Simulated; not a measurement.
# HfNi2Sn, a composed functional: a self-consistent calculation at fixed positions

Program: an electronic-structure code (development build), plane waves with its own PAW datasets. The cell is a known structure type with other elements put in, then strained and with its atoms displaced. It was generated, and needn't be a real material.

## Input

Lengths are in Å, energies in eV and positions fractional. Keys for the starting density, mixing and convergence are left out.

```yaml
crystal:
  lattice:
    - [-0.053617, 3.121308, 3.079039]
    - [3.125314, -0.01696, 3.042381]
    - [3.154271, 3.113607, -0.045917]
  atoms:
    - { symbol: Hf, position: [0.012627, 0.991995, 0.005058] }
    - { symbol: Ni, position: [0.257597, 0.185832, 0.311644], spin: 2.0 }
    - { symbol: Ni, position: [0.749053, 0.809726, 0.758976], spin: 2.0 }
    - { symbol: Sn, position: [0.531811, 0.471694, 0.49914] }
kpoints:
  mp_grid: { grid: [3, 3, 3], shift: [0, 0, 0] }
magnetization:
  spin_polarized: true
scf:
  occupations: { method: gaussian, width: 0.0979 }
hamiltonian:
  pseudopotentials: { kind: paw }
  xc:
    exchange: pbe
    correlation: pbe
    exx: { coeff: 0.297, omega: 0.209 }
basis:
  ecutwfc: 420
```

## Result

The hybrid ran on the mesh above. Its free energy and density were then corrected to a 5×5×5 mesh, by adding the change that a PBE run showed between the two meshes.

- Free energy: -33427.4117 eV per cell, -8356.8529 eV per atom (its zero depends on the PAW datasets)
- Valence electrons: 76
- k-points at the start of the run: 14
- Spin: collinear, with every site's spin moment under 0.01 μB

Electrons near each atom are the smooth valence density's integral over a sphere (radii in Å: Hf 1.40, Ni 1.38, Sn 1.40). The spheres may overlap, only waves up to 11 Å⁻¹ are summed, and the values aren't ionic charges.

| Atom | Electrons |
|---|---|
| Hf 1 | 24.01 |
| Ni 2 | 17.98 |
| Ni 3 | 18.03 |
| Sn 4 | 12.54 |

Long-wave Fourier components of the smooth valence density, as the integral over the cell of the density times exp(-iG·r), in electrons:

| h k l | d, Å | Re | Im |
|---|---|---|---|
| 1 0 0 | 3.646 | 9.24 | 0.36 |
| 0 0 1 | 3.634 | 5.10 | 0.42 |
| 0 1 0 | 3.589 | 21.3 | -0.54 |
| 1 1 1 | 3.563 | 4.15 | 0.32 |
| 0 1 1 | 3.166 | -0.53 | 7.61 |
| 1 0 1 | 3.126 | -0.71 | 3.03 |
| 1 1 0 | 3.083 | -0.04 | -0.51 |
| 1 0 -1 | 2.238 | 41.8 | 2.70 |
| 1 -1 0 | 2.233 | 40.1 | -4.69 |
| 1 1 2 | 2.216 | 39.9 | -11.3 |
| 0 1 -1 | 2.198 | 37.9 | 6.62 |
| 2 1 1 | 2.192 | 40.6 | -8.65 |
| 1 2 1 | 2.180 | 37.4 | -3.24 |
| 1 -1 -1 | 1.920 | 11.9 | 1.66 |

This state isn't known to be the ground state.
